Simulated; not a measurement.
# NaYSe2, PBEsol: a self-consistent calculation at fixed positions

Program: an electronic-structure code (development build), plane waves with its own PAW datasets. The cell is a known structure type with other elements put in, at an estimated volume, with no exact symmetry. It was generated, and needn't be a real material.

## Input

Lengths are in Å, energies in eV and positions fractional. Keys for the starting density, mixing and convergence are left out.

```yaml
crystal:
  lattice:
    - [4.16034351, -0.00331985, -0.00197608]
    - [-2.08304706, 3.61346951, 0.00233029]
    - [-2.08439896, 1.20815646, 6.90122226]
  atoms:
    - { symbol: Na, position: [0.99407, 0.962685, 0.020104] }
    - { symbol: "Y", position: [0.54697, 0.440141, 0.506654] }
    - { symbol: Se, position: [0.189507, 0.727436, 0.724991] }
    - { symbol: Se, position: [0.794603, 0.232403, 0.297119] }
kpoints:
  mp_grid: { grid: [5, 5, 3], shift: [0.5, 0.0, 0.0] }
magnetization:
  spin_polarized: false
scf:
  occupations: { method: fermi_dirac }
  lower_state_search: "off"
hamiltonian:
  pseudopotentials: { kind: paw }
  xc: pbesol
basis:
  ecutwfc: 420
```

## Result

- Free energy: -16125.7304 eV per cell, -4031.4326 eV per atom (its zero depends on the PAW datasets)
- Energy extrapolated to zero smearing: -16125.7304 eV per cell
- Valence electrons: 52
- k-points at the start of the run: 38
- Spin: not polarised

Electrons near each atom are the smooth valence density's integral over a sphere (radii in Å: Na 1.40, Y 1.40, Se 1.40). The spheres may overlap, only waves up to 11 Å⁻¹ are summed, and the values aren't ionic charges.

| Atom | Electrons |
|---|---|
| Na 1 | 8.22 |
| Y 2 | 8.96 |
| Se 3 | 15.17 |
| Se 4 | 15.18 |

Long-wave Fourier components of the smooth valence density, as the integral over the cell of the density times exp(-iG·r), in electrons:

| h k l | d, Å | Re | Im |
|---|---|---|---|
| 0 0 1 | 6.900 | -7.63 | -0.18 |
| 0 1 0 | 3.558 | 0.72 | -0.70 |
| 1 -1 -1 | 3.555 | -0.07 | 3.18 |
| 1 0 0 | 3.549 | 9.01 | 2.48 |
| 0 0 2 | 3.450 | -8.38 | 0.71 |
| 0 1 1 | 3.411 | -10.4 | 1.42 |
| 1 -1 0 | 3.405 | -10.9 | -3.42 |
| 1 0 -1 | 3.403 | -10.7 | -3.19 |
| 1 -1 -2 | 2.961 | 32.3 | -1.13 |
| 0 1 -1 | 2.961 | 31.7 | 8.55 |
| 1 0 1 | 2.956 | 29.8 | -2.62 |
| 0 1 2 | 2.723 | 11.2 | -1.59 |
| 1 0 -2 | 2.718 | 4.03 | 3.31 |
| 1 -1 1 | 2.718 | 12.9 | -0.44 |

This state isn't known to be the ground state.
